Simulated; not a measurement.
# O2In, PBE: a self-consistent calculation at fixed positions

Program: an electronic-structure code (development build), plane waves with its own PAW datasets. The cell is a known structure type with other elements put in, at an estimated volume. It was generated, and needn't be a real material.

## Input

Lengths are in Å, energies in eV and positions fractional. Keys for the starting density, mixing and convergence are left out.

```yaml
crystal:
  lattice:
    - [0.0, 2.658989, 2.658989]
    - [2.658989, 0.0, 2.658989]
    - [2.658989, 2.658989, 0.0]
  atoms:
    - { symbol: O, position: [0.25, 0.25, 0.25] }
    - { symbol: O, position: [0.75, 0.75, 0.75] }
    - { symbol: In, position: [0.0, 0.0, 0.0] }
kpoints:
  mp_grid: { grid: [6, 6, 6], shift: [0.0, 0.0, 0.0] }
magnetization:
  spin_polarized: false
scf:
  occupations: { method: fermi_dirac }
  lower_state_search: "off"
hamiltonian:
  pseudopotentials: { kind: paw }
  xc: pbe
basis:
  ecutwfc: 420
```

## Result

- Free energy: -6730.3743 eV per cell, -2243.4581 eV per atom (its zero depends on the PAW datasets)
- Energy extrapolated to zero smearing: -6730.3160 eV per cell
- Valence electrons: 25
- k-points at the start of the run: 16
- Spin: not polarised

Electrons near each atom are the smooth valence density's integral over a sphere (radii in Å: O 0.95, In 1.40). The spheres may overlap, only waves up to 11 Å⁻¹ are summed, and the values aren't ionic charges.

| Atom | Electrons |
|---|---|
| O 1 | 5.52 |
| O 2 | 5.52 |
| In 3 | 11.38 |

Long-wave Fourier components of the smooth valence density, as its integral over the cell times exp(-iG·r), in electrons:

| h k l | d, Å | Re | Im |
|---|---|---|---|
| 0 0 1 | 3.070 | 7.65 | 0.00 |
| 0 1 0 | 3.070 | 7.65 | 0.00 |
| 1 0 0 | 3.070 | 7.65 | 0.00 |
| 1 1 1 | 3.070 | 7.65 | 0.00 |
| 0 1 1 | 2.659 | -1.41 | 0.00 |
| 1 0 1 | 2.659 | -1.41 | 0.00 |
| 1 1 0 | 2.659 | -1.41 | 0.00 |
| 1 2 1 | 1.880 | 9.84 | 0.00 |
| 2 1 1 | 1.880 | 9.84 | 0.00 |
| 0 1 -1 | 1.880 | 9.84 | 0.00 |
| 1 0 -1 | 1.880 | 9.84 | 0.00 |
| 1 1 2 | 1.880 | 9.84 | 0.00 |
| 1 -1 0 | 1.880 | 9.84 | 0.00 |
| 0 1 2 | 1.603 | 3.34 | 0.00 |

This state isn't known to be the ground state.
